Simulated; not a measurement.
# Ba2Ti2O6, PBE +U: a self-consistent calculation at fixed positions

Program: an electronic-structure code (development build), plane waves with its own PAW datasets. The cell matches entry 9014074 of the Crystallography Open Database, at 0.978 times its volume per atom.

## Input

Lengths are in Å, energies in eV and positions fractional. Keys for the starting density, mixing and convergence are left out.

```yaml
crystal:
  lattice:
    - [7.94953342, 0.0, 0.0]
    - [0.01005529, 3.97475679, 0.0]
    - [0.01005529, 0.01003543, 3.97473693]
  atoms:
    - { symbol: Ba, position: [0.0, 0.0, 0.0] }
    - { symbol: Ba, position: [0.5, 0.0, 0.0] }
    - { symbol: Ti, position: [0.2435, 0.487, 0.487] }
    - { symbol: Ti, position: [0.7435, 0.487, 0.487] }
    - { symbol: O, position: [0.2546, 0.5092, 0.0189] }
    - { symbol: O, position: [0.7546, 0.5092, 0.0189] }
    - { symbol: O, position: [0.00945, 0.5092, 0.5092] }
    - { symbol: O, position: [0.50945, 0.5092, 0.5092] }
    - { symbol: O, position: [0.2546, 0.0189, 0.5092] }
    - { symbol: O, position: [0.7546, 0.0189, 0.5092] }
kpoints:
  mp_grid: { grid: [3, 5, 5], shift: [0.5, 0.5, 0.5] }
magnetization:
  spin_polarized: false
scf:
  occupations: { method: fermi_dirac }
hamiltonian:
  pseudopotentials: { kind: paw }
  xc: pbe
  hubbard:
    projectors: all-electron-ortho-atomic
    sites: [{ species: Ti, l: d, u_eff: 6.31 }]
basis:
  ecutwfc: 420
```

## Result

- Free energy: -20308.1269 eV per cell, -2030.8127 eV per atom (its zero depends on the PAW datasets)
- Energy extrapolated to zero smearing: -20308.1269 eV per cell
- Valence electrons: 80
- k-points at the start of the run: 24
- Spin: not polarised

Electrons near each atom are the smooth valence density's integral over a sphere (radii in Å: Ba 1.40, Ti 1.40, O 0.95). The spheres may overlap, only waves up to 11 Å⁻¹ are summed, and the values aren't ionic charges.

| Atom | Electrons |
|---|---|
| Ba 1 | 7.47 |
| Ba 2 | 7.47 |
| Ti 3 | 11.90 |
| Ti 4 | 11.90 |
| O 5 | 5.77 |
| O 6 | 5.77 |
| O 7 | 5.77 |
| O 8 | 5.77 |
| O 9 | 5.77 |
| O 10 | 5.77 |

Eigenvalues of the Hubbard occupation matrices (for one spin):

- Ti 3 3d: 0.16 0.16 0.16 0.29 0.29
- Ti 4 3d: 0.16 0.16 0.16 0.29 0.29

Long-wave Fourier components of the smooth valence density, as its integral over the cell times exp(-iG·r), in electrons:

| h k l | d, Å | Re | Im |
|---|---|---|---|
| 2 0 0 | 3.975 | -16.8 | -1.46 |
| 0 0 1 | 3.975 | -16.8 | -1.46 |
| 0 1 0 | 3.975 | -16.8 | -1.46 |
| 0 1 1 | 2.814 | 10.8 | 4.34 |
| 2 0 1 | 2.814 | 10.8 | 4.34 |
| 2 1 0 | 2.814 | 10.8 | 4.34 |
| 2 0 -1 | 2.807 | 10.7 | 0.00 |
| 2 -1 0 | 2.807 | 10.7 | 0.00 |
| 0 1 -1 | 2.807 | 10.7 | 0.00 |
| 2 1 1 | 2.301 | 13.9 | -7.92 |
| 2 -1 -1 | 2.293 | 14.1 | 2.65 |
| 2 1 -1 | 2.293 | 14.1 | -2.65 |
| 2 -1 1 | 2.293 | 14.1 | -2.65 |
| 4 0 0 | 1.987 | 29.0 | -1.35 |

This state isn't known to be the ground state.
